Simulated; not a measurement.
# Bi4Br4S4, LDA: a self-consistent calculation at fixed positions

Program: an electronic-structure code (development build), plane waves with its own PAW datasets. The cell is a known structure type with other elements put in, at an estimated volume, with no exact symmetry. It was generated, and needn't be a real material.

## Input

Lengths are in Å, energies in eV and positions fractional. Keys for the starting density, mixing and convergence are left out.

```yaml
crystal:
  lattice:
    - [8.40283114, -0.01338463, -0.08035772]
    - [-0.006495, 3.98906785, 0.02167397]
    - [-0.09770469, 0.05430181, 10.29625702]
  atoms:
    - { symbol: Bi, position: [0.864231, 0.27845, 0.371107] }
    - { symbol: Bi, position: [0.62214, 0.74965, 0.8687] }
    - { symbol: Bi, position: [0.371355, 0.218558, 0.127723] }
    - { symbol: Bi, position: [0.124389, 0.739136, 0.63228] }
    - { symbol: Br, position: [0.00107, 0.766275, 0.178378] }
    - { symbol: Br, position: [0.484512, 0.267733, 0.663422] }
    - { symbol: Br, position: [0.497167, 0.724471, 0.331791] }
    - { symbol: Br, position: [0.981717, 0.193319, 0.833662] }
    - { symbol: S, position: [0.168614, 0.256102, 0.454315] }
    - { symbol: S, position: [0.351957, 0.773513, 0.940745] }
    - { symbol: S, position: [0.669934, 0.249635, 0.043008] }
    - { symbol: S, position: [0.821416, 0.768731, 0.555192] }
kpoints:
  mp_grid: { grid: [2, 5, 2], shift: [0.0, 0.5, 0.0] }
magnetization:
  spin_polarized: false
scf:
  occupations: { method: gaussian, width: 0.0192 }
  lower_state_search: "off"
hamiltonian:
  pseudopotentials: { kind: paw }
  xc: lda
basis:
  ecutwfc: 420
```

## Result

- Free energy: -62602.6761 eV per cell, -5216.8897 eV per atom (its zero depends on the PAW datasets)
- Energy extrapolated to zero smearing: -62602.6761 eV per cell
- Valence electrons: 112
- k-points at the start of the run: 12
- Spin: not polarised

Electrons near each atom are the smooth valence density's integral over a sphere (radii in Å: Bi 1.40, Br 1.40, S 1.32). The spheres may overlap, only waves up to 11 Å⁻¹ are summed, and the values aren't ionic charges.

| Atom | Electrons |
|---|---|
| Bi 1 | 12.62 |
| Bi 2 | 12.75 |
| Bi 3 | 12.62 |
| Bi 4 | 12.63 |
| Br 5 | 5.99 |
| Br 6 | 5.98 |
| Br 7 | 5.97 |
| Br 8 | 5.98 |
| S 9 | 5.18 |
| S 10 | 5.32 |
| S 11 | 5.21 |
| S 12 | 5.17 |

Long-wave Fourier components of the smooth valence density, as its integral over the cell times exp(-iG·r), in electrons:

| h k l | d, Å | Re | Im |
|---|---|---|---|
| 0 0 1 | 10.294 | -0.36 | 0.99 |
| 1 0 0 | 8.402 | -1.40 | 0.81 |
| 1 0 -1 | 6.571 | -22.4 | 0.50 |
| 1 0 1 | 6.449 | -22.1 | -0.18 |
| 0 0 2 | 5.147 | 0.67 | 0.62 |
| 1 0 -2 | 4.427 | 21.6 | 1.47 |
| 1 0 2 | 4.352 | -23.9 | -0.51 |
| 2 0 0 | 4.201 | 8.66 | 2.04 |
| 0 1 0 | 3.989 | 1.10 | 0.49 |
| 2 0 -1 | 3.916 | -21.6 | -0.53 |
| 2 0 1 | 3.864 | 24.6 | 1.72 |
| 0 1 1 | 3.733 | -13.7 | 0.73 |
| 0 1 -1 | 3.706 | 22.7 | -0.81 |
| 1 -1 0 | 3.608 | -0.41 | -1.69 |

This state isn't known to be the ground state.
